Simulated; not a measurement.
# Ag2La2Sb4, r2SCAN: a self-consistent calculation at fixed positions

Program: an electronic-structure code (development build), plane waves with its own PAW datasets. The cell matches entry 1509437 of the Crystallography Open Database, at 1.044 times its volume per atom.

## Input

Lengths are in Å, energies in eV and positions fractional. Keys for the starting density, mixing and convergence are left out.

```yaml
crystal:
  lattice:
    - [4.421912, 0.0, 0.0]
    - [0.0, 4.421912, 0.0]
    - [0.0, 0.0, 10.942686]
  atoms:
    - { symbol: Ag, position: [0.75, 0.25, 0.0] }
    - { symbol: Ag, position: [0.25, 0.75, 0.0] }
    - { symbol: La, position: [0.25, 0.25, 0.7651] }
    - { symbol: La, position: [0.75, 0.75, 0.2349] }
    - { symbol: Sb, position: [0.25, 0.25, 0.322] }
    - { symbol: Sb, position: [0.75, 0.75, 0.678] }
    - { symbol: Sb, position: [0.75, 0.25, 0.5] }
    - { symbol: Sb, position: [0.25, 0.75, 0.5] }
kpoints:
  mp_grid: { grid: [4, 4, 2], shift: [0.0, 0.0, 0.5] }
magnetization:
  spin_polarized: false
scf:
  occupations: { method: fermi_dirac, width: 0.0198 }
  lower_state_search: "off"
hamiltonian:
  pseudopotentials: { kind: paw }
  xc: r2scan
basis:
  ecutwfc: 500
```

## Result

- Free energy: -53733.9501 eV per cell, -6716.7438 eV per atom (its zero depends on the PAW datasets)
- Energy extrapolated to zero smearing: -53733.9435 eV per cell
- Valence electrons: 120
- k-points at the start of the run: 6
- Spin: not polarised

Electrons near each atom are the smooth valence density's integral over a sphere (radii in Å: Ag 1.40, La 1.40, Sb 1.40). The spheres may overlap, only waves up to 11 Å⁻¹ are summed, and the values aren't ionic charges.

| Atom | Electrons |
|---|---|
| Ag 1 | 17.96 |
| Ag 2 | 17.96 |
| La 3 | 8.19 |
| La 4 | 8.19 |
| Sb 5 | 13.30 |
| Sb 6 | 13.30 |
| Sb 7 | 13.21 |
| Sb 8 | 13.21 |

Long-wave Fourier components of the smooth valence density, as its integral over the cell times exp(-iG·r), in electrons:

| h k l | d, Å | Re | Im |
|---|---|---|---|
| 0 0 1 | 10.943 | -2.38 | 0.00 |
| 0 0 2 | 5.471 | 27.5 | 0.00 |
| 0 1 1 | 4.100 | -7.92 | 0.00 |
| 0 1 -1 | 4.100 | 7.92 | 0.00 |
| 1 0 1 | 4.100 | -7.92 | 0.00 |
| 1 0 -1 | 4.100 | 7.92 | 0.00 |
| 0 0 3 | 3.648 | 25.5 | 0.00 |
| 0 1 2 | 3.439 | 17.2 | 0.00 |
| 0 1 -2 | 3.439 | -17.2 | 0.00 |
| 1 0 2 | 3.439 | 17.2 | 0.00 |
| 1 0 -2 | 3.439 | -17.2 | 0.00 |
| 1 1 0 | 3.127 | 17.6 | 0.00 |
| 1 -1 0 | 3.127 | -17.6 | 0.00 |
| 1 1 1 | 3.006 | 14.5 | 0.00 |

This state isn't known to be the ground state.
